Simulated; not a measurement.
# Sn6As6, PBE: a self-consistent calculation at fixed positions

Program: an electronic-structure code (development build), plane waves with its own PAW datasets. The cell is a known structure type with other elements put in, then strained and with its atoms displaced. It was generated, and needn't be a real material.

## Input

Lengths are in Å, energies in eV and positions fractional. Keys for the starting density, mixing and convergence are left out.

```yaml
crystal:
  lattice:
    - [-0.065822, 3.824151, -0.071932]
    - [8.525543, -2.049697, 0.145015]
    - [1.873666, 0.146055, -9.775616]
  atoms:
    - { symbol: Sn, position: [0.135661, 0.161684, 0.889253] }
    - { symbol: Sn, position: [0.973373, 0.838789, 0.096452] }
    - { symbol: Sn, position: [0.577546, 0.254464, 0.572004] }
    - { symbol: Sn, position: [0.275303, 0.718577, 0.429964] }
    - { symbol: Sn, position: [0.682679, 0.487352, 0.72036] }
    - { symbol: Sn, position: [0.279993, 0.514753, 0.286755] }
    - { symbol: As, position: [0.649236, 0.288506, 0.336782] }
    - { symbol: As, position: [0.343503, 0.664626, 0.69131] }
    - { symbol: As, position: [0.633206, 0.301792, 0.981301] }
    - { symbol: As, position: [0.329436, 0.702237, 0.066438] }
    - { symbol: As, position: [0.041252, 0.124197, 0.661471] }
    - { symbol: As, position: [0.003238, 0.949537, 0.328536] }
kpoints:
  mp_grid: { grid: [5, 2, 2], shift: [0.0, 0.0, 0.5] }
magnetization:
  spin_polarized: false
scf:
  occupations: { method: fermi_dirac }
  lower_state_search: "off"
hamiltonian:
  pseudopotentials: { kind: paw }
  xc: pbe
basis:
  ecutwfc: 420
```

## Result

- Free energy: -65272.9735 eV per cell, -5439.4145 eV per atom (its zero depends on the PAW datasets)
- Energy extrapolated to zero smearing: -65272.9413 eV per cell
- Valence electrons: 174
- k-points at the start of the run: 10
- Spin: not polarised

Electrons near each atom are the smooth valence density's integral over a sphere (radii in Å: Sn 1.40, As 1.40). The spheres may overlap, only waves up to 11 Å⁻¹ are summed, and the values aren't ionic charges.

| Atom | Electrons |
|---|---|
| Sn 1 | 12.56 |
| Sn 2 | 12.78 |
| Sn 3 | 12.94 |
| Sn 4 | 12.44 |
| Sn 5 | 12.60 |
| Sn 6 | 12.52 |
| As 7 | 14.19 |
| As 8 | 14.34 |
| As 9 | 14.15 |
| As 10 | 14.72 |
| As 11 | 14.70 |
| As 12 | 13.94 |

Long-wave Fourier components of the smooth valence density, as its integral over the cell times exp(-iG·r), in electrons:

| h k l | d, Å | Re | Im |
|---|---|---|---|
| 0 0 1 | 9.794 | -7.85 | -2.25 |
| 0 1 0 | 8.356 | -10.7 | -7.04 |
| 0 1 1 | 6.996 | 24.5 | 0.79 |
| 0 1 -1 | 5.866 | -18.3 | 9.73 |
| 0 0 2 | 4.897 | -7.50 | -3.28 |
| 0 1 2 | 4.593 | 28.8 | 0.77 |
| 0 2 0 | 4.178 | -34.5 | -12.8 |
| 0 2 1 | 4.114 | 23.7 | 6.01 |
| 0 1 -2 | 3.933 | -8.08 | -5.53 |
| 1 -1 0 | 3.757 | 1.60 | -8.57 |
| 1 0 0 | 3.693 | -3.63 | -16.2 |
| 0 2 -1 | 3.619 | -39.6 | 10.1 |
| 1 0 1 | 3.543 | 0.36 | -5.38 |
| 1 -1 -1 | 3.512 | 8.18 | -12.7 |

This state isn't known to be the ground state.
